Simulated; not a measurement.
# Cr2Cs2Br6, PBE: a self-consistent calculation at fixed positions

Program: an electronic-structure code (development build), plane waves with its own PAW datasets. The cell is a known structure type with other elements put in, at an estimated volume. It was generated, and needn't be a real material.

## Input

Lengths are in Å, energies in eV and positions fractional. Keys for the starting density, mixing and convergence are left out.

```yaml
crystal:
  lattice:
    - [3.745987, 6.488238, 0.0]
    - [-3.745987, 6.488238, 0.0]
    - [0.0, 0.0, 6.254858]
  atoms:
    - { symbol: Cr, position: [0.0, 0.0, 0.0] }
    - { symbol: Cr, position: [0.0, 0.0, 0.5] }
    - { symbol: Cs, position: [0.3333, 0.3334, 0.75] }
    - { symbol: Cs, position: [0.6666, 0.6667, 0.25] }
    - { symbol: Br, position: [0.16, 0.16, 0.25] }
    - { symbol: Br, position: [0.84, 0.32, 0.75] }
    - { symbol: Br, position: [0.68, 0.16, 0.25] }
    - { symbol: Br, position: [0.84, 0.84, 0.75] }
    - { symbol: Br, position: [0.16, 0.68, 0.25] }
    - { symbol: Br, position: [0.32, 0.84, 0.75] }
kpoints:
  mp_grid: { grid: [3, 3, 3], shift: [0.0, 0.0, 0.5] }
magnetization:
  spin_polarized: false
scf:
  occupations: { method: fermi_dirac }
  lower_state_search: "off"
hamiltonian:
  pseudopotentials: { kind: paw }
  xc: pbe
basis:
  ecutwfc: 420
```

## Result

- Free energy: -34804.5530 eV per cell, -3480.4553 eV per atom (its zero depends on the PAW datasets)
- Energy extrapolated to zero smearing: -34804.2862 eV per cell
- Valence electrons: 88
- k-points at the start of the run: 8
- Spin: not polarised

Electrons near each atom are the smooth valence density's integral over a sphere (radii in Å: Cr 1.40, Cs 1.40, Br 1.40). The spheres may overlap, only waves up to 11 Å⁻¹ are summed, and the values aren't ionic charges.

| Atom | Electrons |
|---|---|
| Cr 1 | 13.13 |
| Cr 2 | 13.13 |
| Cs 3 | 6.68 |
| Cs 4 | 6.68 |
| Br 5 | 6.11 |
| Br 6 | 6.12 |
| Br 7 | 6.12 |
| Br 8 | 6.11 |
| Br 9 | 6.12 |
| Br 10 | 6.12 |

Long-wave Fourier components of the smooth valence density, as its integral over the cell times exp(-iG·r), in electrons:

| h k l | d, Å | Re | Im |
|---|---|---|---|
| 0 1 0 | 6.488 | 25.9 | 0.00 |
| 1 0 0 | 6.488 | 25.9 | 0.00 |
| 1 1 0 | 6.488 | 26.0 | 0.00 |
| 0 1 1 | 4.503 | 1.70 | 0.00 |
| 0 1 -1 | 4.503 | -1.70 | 0.00 |
| 1 0 1 | 4.503 | 1.70 | 0.00 |
| 1 0 -1 | 4.503 | -1.70 | 0.00 |
| 1 1 1 | 4.503 | -1.70 | 0.00 |
| 1 1 -1 | 4.503 | 1.70 | 0.00 |
| 1 -1 0 | 3.746 | 21.8 | 0.01 |
| 1 2 0 | 3.746 | 21.8 | 0.00 |
| 2 1 0 | 3.746 | 21.8 | 0.00 |
| 0 2 0 | 3.244 | 6.44 | 0.00 |
| 2 0 0 | 3.244 | 6.44 | 0.00 |

This state isn't known to be the ground state.
